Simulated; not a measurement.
# Si2Os2La, PBE: a self-consistent calculation at fixed positions

Program: an electronic-structure code (development build), plane waves with its own PAW datasets. The cell is a crystal's, with a point defect. It was generated, and needn't be a real material.

## Input

Lengths are in Å, energies in eV and positions fractional. Keys for the starting density, mixing and convergence are left out.

```yaml
crystal:
  lattice:
    - [0.001946, 4.255347, -0.003077]
    - [4.205235, 0.001946, 0.011109]
    - [2.090284, 2.132332, -5.030474]
  atoms:
    - { symbol: Si, position: [0.717836, 0.244499, 0.498923] }
    - { symbol: Os, position: [0.274409, 0.734641, 0.514361] }
    - { symbol: Si, position: [0.297003, 0.285679, 0.300294] }
    - { symbol: Os, position: [0.566346, 0.658425, 0.760076] }
    - { symbol: La, position: [0.991299, 0.073888, 0.97954] }
kpoints:
  mp_grid: { grid: [5, 5, 4], shift: [0.0, 0.0, 0.0] }
magnetization:
  spin_polarized: false
scf:
  occupations: { method: fermi_dirac, width: 0.0273 }
  lower_state_search: "off"
hamiltonian:
  pseudopotentials: { kind: paw }
  xc: pbe
basis:
  ecutwfc: 420
```

## Result

- Free energy: -30289.8995 eV per cell, -6057.9799 eV per atom (its zero depends on the PAW datasets)
- Energy extrapolated to zero smearing: -30289.8951 eV per cell
- Valence electrons: 51
- k-points at the start of the run: 51
- Spin: not polarised

Electrons near each atom are the smooth valence density's integral over a sphere (radii in Å: Si 1.40, Os 1.40, La 1.40). The spheres may overlap, only waves up to 11 Å⁻¹ are summed, and the values aren't ionic charges.

| Atom | Electrons |
|---|---|
| Si 1 | 3.80 |
| Os 2 | 15.48 |
| Si 3 | 4.05 |
| Os 4 | 15.37 |
| La 5 | 8.34 |

Long-wave Fourier components of the smooth valence density, as its integral over the cell times exp(-iG·r), in electrons:

| h k l | d, Å | Re | Im |
|---|---|---|---|
| 0 0 1 | 5.034 | -8.05 | 12.6 |
| 1 0 1 | 3.922 | 2.07 | 1.23 |
| 1 0 0 | 3.918 | -7.20 | -6.34 |
| 0 1 0 | 3.888 | -2.32 | 14.4 |
| 0 1 1 | 3.873 | -6.05 | -15.9 |
| 1 1 1 | 2.993 | 3.58 | 1.65 |
| 1 -1 0 | 2.990 | 2.20 | 8.97 |
| 1 0 2 | 2.637 | 7.59 | -9.42 |
| 1 0 -1 | 2.633 | 7.09 | 14.2 |
| 0 1 -1 | 2.630 | 11.0 | -4.03 |
| 0 1 2 | 2.616 | 7.70 | -0.07 |
| 1 -1 1 | 2.576 | 6.04 | 5.31 |
| 1 1 0 | 2.575 | 11.5 | -8.74 |
| 1 1 2 | 2.569 | 10.9 | 4.93 |

This state isn't known to be the ground state.
